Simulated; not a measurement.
# Cu2Yb2As4P, a composed functional: a self-consistent calculation at fixed positions

Program: an electronic-structure code (development build), plane waves with its own PAW datasets. The cell is a crystal's, with a point defect. It was generated, and needn't be a real material.

## Input

Lengths are in Å, energies in eV and positions fractional. Keys for the starting density, mixing and convergence are left out.

```yaml
crystal:
  lattice:
    - [3.936117, 0.015562, 0.024497]
    - [0.015562, 3.970775, -0.012499]
    - [0.062122, -0.031698, 10.032446]
  atoms:
    - { symbol: Cu, position: [0.743822, 0.266456, 0.505877] }
    - { symbol: Cu, position: [0.23526, 0.751305, 0.480176] }
    - { symbol: Yb, position: [0.2447, 0.263615, 0.23162] }
    - { symbol: Yb, position: [0.735063, 0.79036, 0.76456] }
    - { symbol: As, position: [0.750448, 0.271969, 0.002469] }
    - { symbol: As, position: [0.242329, 0.750867, 0.006268] }
    - { symbol: As, position: [0.728924, 0.79315, 0.327118] }
    - { symbol: As, position: [0.240937, 0.235504, 0.66914] }
    - { symbol: P, position: [0.380518, 0.243666, 0.882332] }
kpoints:
  mp_grid: { grid: [5, 5, 2], shift: [0.5, 0.0, 0.5] }
magnetization:
  spin_polarized: false
scf:
  occupations: { method: fermi_dirac, width: 0.0256 }
  lower_state_search: "off"
hamiltonian:
  pseudopotentials: { kind: paw }
  xc: { exchange: pbe, correlation: lyp }
basis:
  ecutwfc: 420
```

## Result

- Free energy: -60999.3495 eV per cell, -6777.7055 eV per atom (its zero depends on the PAW datasets)
- Energy extrapolated to zero smearing: -60999.3446 eV per cell
- Valence electrons: 151
- k-points at the start of the run: 25
- Spin: not polarised

Electrons near each atom are the smooth valence density's integral over a sphere (radii in Å: Cu 1.40, Yb 1.40, As 1.40, P 1.39). The spheres may overlap, only waves up to 11 Å⁻¹ are summed, and the values aren't ionic charges.

| Atom | Electrons |
|---|---|
| Cu 1 | 18.47 |
| Cu 2 | 18.50 |
| Yb 3 | 22.13 |
| Yb 4 | 22.26 |
| As 5 | 14.73 |
| As 6 | 14.28 |
| As 7 | 14.26 |
| As 8 | 14.46 |
| P 9 | 5.80 |

Long-wave Fourier components of the smooth valence density, as its integral over the cell times exp(-iG·r), in electrons:

| h k l | d, Å | Re | Im |
|---|---|---|---|
| 0 0 1 | 10.032 | -13.7 | 0.53 |
| 0 0 2 | 5.016 | 5.36 | 3.79 |
| 0 1 0 | 3.971 | 4.43 | -3.46 |
| 1 0 0 | 3.936 | -2.64 | -1.92 |
| 0 1 -1 | 3.700 | 10.0 | -6.24 |
| 0 1 1 | 3.684 | -13.2 | 2.53 |
| 1 0 1 | 3.679 | -19.4 | -3.54 |
| 1 0 -1 | 3.648 | 16.6 | 0.33 |
| 0 0 3 | 3.344 | 1.60 | -3.50 |
| 0 1 -2 | 3.123 | 18.5 | -3.25 |
| 1 0 2 | 3.115 | -15.9 | -3.24 |
| 0 1 2 | 3.104 | -33.7 | 2.47 |
| 1 0 -2 | 3.078 | 21.0 | 3.05 |
| 1 1 0 | 2.806 | -4.18 | 3.74 |

This state isn't known to be the ground state.
